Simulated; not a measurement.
# Si10Mo4, PBE: a self-consistent calculation at fixed positions

Program: an electronic-structure code (development build), plane waves with its own PAW datasets. The cell is a known structure type with other elements put in, at an estimated volume. It was generated, and needn't be a real material.

## Input

Lengths are in Å, energies in eV and positions fractional. Keys for the starting density, mixing and convergence are left out.

```yaml
crystal:
  lattice:
    - [1.8086359, 3.13264569, 0.0]
    - [-1.8086359, 3.13264569, 0.0]
    - [0.0, -4.17686091, 16.76287396]
  atoms:
    - { symbol: Si, position: [0.186, 0.186, 0.279] }
    - { symbol: Si, position: [0.186, 0.186, 0.779] }
    - { symbol: Si, position: [0.814, 0.814, 0.221] }
    - { symbol: Si, position: [0.814, 0.814, 0.721] }
    - { symbol: Si, position: [0.333, 0.333, 0.4995] }
    - { symbol: Si, position: [0.333, 0.333, 0.9995] }
    - { symbol: Si, position: [0.667, 0.667, 0.0005] }
    - { symbol: Si, position: [0.667, 0.667, 0.5005] }
    - { symbol: Si, position: [0.5, 0.5, 0.25] }
    - { symbol: Si, position: [0.5, 0.5, 0.75] }
    - { symbol: Mo, position: [0.075, 0.075, 0.1125] }
    - { symbol: Mo, position: [0.075, 0.075, 0.6125] }
    - { symbol: Mo, position: [0.925, 0.925, 0.3875] }
    - { symbol: Mo, position: [0.925, 0.925, 0.8875] }
kpoints:
  mp_grid: { grid: [6, 6, 1], shift: [0.0, 0.0, 0.5] }
magnetization:
  spin_polarized: false
scf:
  occupations: { method: fermi_dirac }
hamiltonian:
  pseudopotentials: { kind: paw }
  xc: pbe
basis:
  ecutwfc: 420
```

## Result

- Free energy: -26165.0627 eV per cell, -1868.9330 eV per atom (its zero depends on the PAW datasets)
- Energy extrapolated to zero smearing: -26164.8507 eV per cell
- Valence electrons: 96
- k-points at the start of the run: 13
- Spin: not polarised

Electrons near each atom are the smooth valence density's integral over a sphere (radii in Å: Si 1.40, Mo 1.40). The spheres may overlap, only waves up to 11 Å⁻¹ are summed, and the values aren't ionic charges.

| Atom | Electrons |
|---|---|
| Si 1 | 4.74 |
| Si 2 | 4.74 |
| Si 3 | 4.74 |
| Si 4 | 4.74 |
| Si 5 | 4.35 |
| Si 6 | 4.35 |
| Si 7 | 4.35 |
| Si 8 | 4.35 |
| Si 9 | 4.93 |
| Si 10 | 4.93 |
| Mo 11 | 12.55 |
| Mo 12 | 12.55 |
| Mo 13 | 12.55 |
| Mo 14 | 12.55 |

Long-wave Fourier components of the smooth valence density, as its integral over the cell times exp(-iG·r), in electrons:

| h k l | d, Å | Re | Im |
|---|---|---|---|
| 0 0 2 | 8.381 | 2.04 | 0.00 |
| 0 0 4 | 4.191 | -19.2 | 0.00 |
| 0 1 0 | 3.109 | 25.5 | 0.00 |
| 1 0 0 | 3.109 | 25.5 | 0.00 |
| 1 1 -2 | 3.109 | 25.5 | 0.00 |
| 1 1 0 | 3.040 | 15.2 | 0.00 |
| 0 1 -2 | 3.040 | 15.2 | 0.00 |
| 1 0 -2 | 3.040 | 15.2 | 0.00 |
| 0 1 2 | 2.804 | -8.99 | 0.00 |
| 1 0 2 | 2.804 | -8.99 | 0.00 |
| 1 1 -4 | 2.804 | -8.99 | 0.00 |
| 0 0 6 | 2.794 | -13.3 | 0.00 |
| 1 1 2 | 2.659 | -19.3 | 0.00 |
| 0 1 -4 | 2.659 | -19.3 | 0.00 |

This state isn't known to be the ground state.
